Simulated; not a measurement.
# CoO2H2, PBE with spin-orbit coupling: a self-consistent calculation at fixed positions

Program: an electronic-structure code (development build), plane waves with its own PAW datasets. The cell is a known structure type with other elements put in, at an estimated volume. It was generated, and needn't be a real material.

## Input

Lengths are in Å, energies in eV and positions fractional. Keys for the starting density, mixing and convergence are left out.

```yaml
crystal:
  lattice:
    - [3.094188, 0.0, 0.0]
    - [-1.547094, 2.679647, 0.0]
    - [0.0, 0.0, 4.557961]
  atoms:
    - { symbol: Co, position: [0.0, 0.0, 0.0], spin: 3, spin_axis: [1.0, 0.0, 0.0] }
    - { symbol: O, position: [0.3333, 0.6667, 0.2153] }
    - { symbol: O, position: [0.6667, 0.3333, 0.7847] }
    - { symbol: H, position: [0.3333, 0.6667, 0.4537] }
    - { symbol: H, position: [0.6667, 0.3333, 0.5463] }
kpoints:
  mp_grid: { grid: [7, 7, 4], shift: [0.0, 0.0, 0.5] }
magnetization:
  noncollinear: true
  spin_orbit: true
scf:
  occupations: { method: fermi_dirac, width: 0.0146 }
hamiltonian:
  pseudopotentials: { kind: paw_fr }
  xc: pbe
basis:
  ecutwfc: 420
```

## Result

- Free energy: -6291.4380 eV per cell, -1258.2876 eV per atom (its zero depends on the PAW datasets)
- Energy extrapolated to zero smearing: -6291.4380 eV per cell
- Valence electrons: 31
- k-points at the start of the run: 98
- Spin: spinor wavefunctions
- Total spin moment of the cell: about (-2.2, -1.3, -1.4) μB

Electrons near each atom are the smooth valence density's integral over a sphere (radii in Å: Co 1.39, O 0.95, H 0.66). The spheres may overlap, only waves up to 11 Å⁻¹ are summed, and the values aren't ionic charges. The spin moments are the program's own, under a smooth weight round each atom that overlaps its neighbours', so an atom can show some of a neighbour's spin and they needn't add up to the total.

| Atom | Electrons | Spin moment (x, y, z), μB |
|---|---|---|
| Co 1 | 16.87 | -1.85, -1.11, -1.23 |
| O 2 | 5.80 | -0.28, -0.17, -0.19 |
| O 3 | 5.80 | -0.28, -0.17, -0.19 |
| H 4 | 0.81 | -0.08, -0.05, -0.05 |
| H 5 | 0.81 | -0.08, -0.05, -0.05 |

Long-wave Fourier components of the smooth valence density, as its integral over the cell times exp(-iG·r), in electrons:

| h k l | d, Å | Re | Im |
|---|---|---|---|
| 0 0 1 | 4.558 | 15.5 | 0.00 |
| 0 1 0 | 2.680 | 7.22 | 0.00 |
| 1 0 0 | 2.680 | 7.25 | 0.00 |
| 1 -1 0 | 2.680 | 7.22 | 0.00 |
| 0 1 1 | 2.310 | 16.6 | 0.00 |
| 0 1 -1 | 2.310 | 4.01 | 0.00 |
| 1 0 1 | 2.310 | 4.09 | 0.00 |
| 1 0 -1 | 2.310 | 16.6 | 0.00 |
| 1 -1 1 | 2.310 | 16.6 | 0.00 |
| 1 -1 -1 | 2.310 | 4.01 | 0.00 |
| 0 0 2 | 2.279 | 4.65 | 0.00 |
| 0 1 2 | 1.736 | 11.9 | 0.00 |
| 0 1 -2 | 1.736 | 8.87 | 0.00 |
| 1 0 2 | 1.736 | 9.01 | 0.00 |

This state isn't known to be the ground state.
